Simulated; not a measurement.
# NiAgO2, a composed functional: a self-consistent calculation at fixed positions

Program: an electronic-structure code (development build), plane waves with its own PAW datasets. The cell matches entry 1509486 of the Crystallography Open Database, at 1.048 times its volume per atom.

## Input

Lengths are in Å, energies in eV and positions fractional. Keys for the starting density, mixing and convergence are left out.

```yaml
crystal:
  lattice:
    - [2.985079, 0.0, 0.0]
    - [-1.49254, 2.585156, 0.0]
    - [0.0, -1.723434, 6.219335]
  atoms:
    - { symbol: Ni, position: [0.5, 0.0, 0.5], spin: 2.0 }
    - { symbol: Ag, position: [0.0, 0.0, 0.0] }
    - { symbol: O, position: [0.1155, 0.231, 0.3465] }
    - { symbol: O, position: [0.8845, 0.769, 0.6535] }
kpoints:
  mp_grid: { grid: [4, 4, 2], shift: [0, 0, 0] }
magnetization:
  spin_polarized: true
scf:
  occupations: { method: fermi_dirac }
hamiltonian:
  pseudopotentials: { kind: paw }
  xc: { preset: r2scan0, exx: 0.06 }
basis:
  ecutwfc: 500
```

## Result

The hybrid ran on the mesh above. Its free energy and density were then corrected to a 7×7×3 mesh, by adding the change that an r2SCAN run showed between the two meshes.

- Free energy: -14583.2557 eV per cell, -3645.8139 eV per atom (its zero depends on the PAW datasets)
- Valence electrons: 49
- k-points at the start of the run: 14
- Spin: collinear
- Total spin moment of the cell: about 1.0 μB

Electrons near each atom are the smooth valence density's integral over a sphere (radii in Å: Ni 1.38, Ag 1.40, O 0.95). The spheres may overlap, only waves up to 11 Å⁻¹ are summed, and the values aren't ionic charges. The spin moments are the program's own, from other spheres that don't overlap.

| Atom | Electrons | Spin moment, μB |
|---|---|---|
| Ni 1 | 18.21 | 1.10 |
| Ag 2 | 18.02 | -0.03 |
| O 3 | 5.66 | -0.07 |
| O 4 | 5.66 | -0.07 |

Long-wave Fourier components of the smooth valence density, as its integral over the cell times exp(-iG·r), in electrons:

| h k l | d, Å | Re | Im |
|---|---|---|---|
| 0 0 1 | 6.219 | -5.95 | 0.00 |
| 0 0 2 | 3.110 | 23.4 | 0.00 |
| 1 0 0 | 2.561 | 4.61 | 0.00 |
| 1 -1 0 | 2.561 | 4.61 | 0.00 |
| 0 1 -1 | 2.561 | 4.61 | 0.00 |
| 1 -1 1 | 2.491 | 23.9 | 0.00 |
| 1 0 -1 | 2.491 | 23.9 | 0.00 |
| 0 1 0 | 2.491 | 23.9 | 0.00 |
| 1 0 1 | 2.261 | 14.5 | 0.00 |
| 0 1 -2 | 2.261 | 14.5 | 0.00 |
| 1 -1 -1 | 2.261 | 14.5 | 0.00 |
| 1 0 -2 | 2.125 | -7.56 | 0.00 |
| 1 -1 2 | 2.125 | -7.56 | 0.00 |
| 0 1 1 | 2.125 | -7.56 | 0.00 |

This state isn't known to be the ground state.
